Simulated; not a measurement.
# Fe2O2Br2, r2SCAN0: a self-consistent calculation at fixed positions

Program: an electronic-structure code (development build), plane waves with its own PAW datasets. The cell is a known structure type with other elements put in, then strained and with its atoms displaced. It was generated, and needn't be a real material.

## Input

Lengths are in Å, energies in eV and positions fractional. Keys for the starting density, mixing and convergence are left out.

```yaml
crystal:
  lattice:
    - [3.852386, -0.039091, -0.013735]
    - [-0.082874, 8.590969, 0.017622]
    - [-0.012087, 0.007315, 3.591639]
  atoms:
    - { symbol: Fe, position: [0.010794, 0.087093, 0.5038], spin: 4.0 }
    - { symbol: Fe, position: [0.504225, 0.899916, 0.996861], spin: 4.0 }
    - { symbol: O, position: [0.994545, 0.918178, 0.98517] }
    - { symbol: O, position: [0.492584, 0.086761, 0.493437] }
    - { symbol: Br, position: [0.003981, 0.299298, 4.7e-05] }
    - { symbol: Br, position: [0.494253, 0.702112, 0.509674] }
kpoints:
  mp_grid: { grid: [5, 2, 5], shift: [0, 0, 0] }
magnetization:
  spin_polarized: true
scf:
  occupations: { method: gaussian, width: 0.1996 }
hamiltonian:
  pseudopotentials: { kind: paw }
  xc: r2scan0
basis:
  ecutwfc: 500
```

## Result

- Free energy: -15690.9628 eV per cell, -2615.1605 eV per atom (its zero depends on the PAW datasets)
- Energy extrapolated to zero smearing: -15690.9628 eV per cell
- Valence electrons: 58
- k-points at the start of the run: 26
- Spin: collinear
- Total spin moment of the cell: about 10.0 μB

Electrons near each atom are the smooth valence density's integral over a sphere (radii in Å: Fe 1.40, O 0.95, Br 1.40). The spheres may overlap, only waves up to 11 Å⁻¹ are summed, and the values aren't ionic charges. The spin moments are the program's own, from other spheres that don't overlap.

| Atom | Electrons | Spin moment, μB |
|---|---|---|
| Fe 1 | 15.38 | 3.89 |
| Fe 2 | 15.37 | 3.92 |
| O 3 | 5.74 | 0.39 |
| O 4 | 5.71 | 0.42 |
| Br 5 | 6.12 | 0.23 |
| Br 6 | 6.16 | 0.21 |

Long-wave Fourier components of the smooth valence density, as its integral over the cell times exp(-iG·r), in electrons:

| h k l | d, Å | Re | Im |
|---|---|---|---|
| 0 1 0 | 8.590 | 31.2 | 0.83 |
| 0 2 0 | 4.295 | 7.48 | 0.75 |
| 1 0 0 | 3.852 | -0.01 | -0.83 |
| 0 0 1 | 3.592 | 0.00 | 1.03 |
| 1 -1 0 | 3.541 | 1.35 | 14.9 |
| 1 1 0 | 3.489 | -0.22 | -15.5 |
| 0 1 1 | 3.318 | -1.02 | 11.8 |
| 0 1 -1 | 3.309 | 0.01 | 10.6 |
| 1 -2 0 | 2.896 | 3.18 | 9.30 |
| 0 3 0 | 2.863 | -0.28 | -0.58 |
| 1 2 0 | 2.840 | 0.62 | -9.59 |
| 0 2 1 | 2.761 | -1.75 | 29.8 |
| 0 2 -1 | 2.750 | -0.96 | 29.4 |
| 1 0 -1 | 2.636 | -7.99 | 0.89 |

This state isn't known to be the ground state. A hybrid can settle in a wrong state on a partly filled d or f shell, so these values are doubtful.
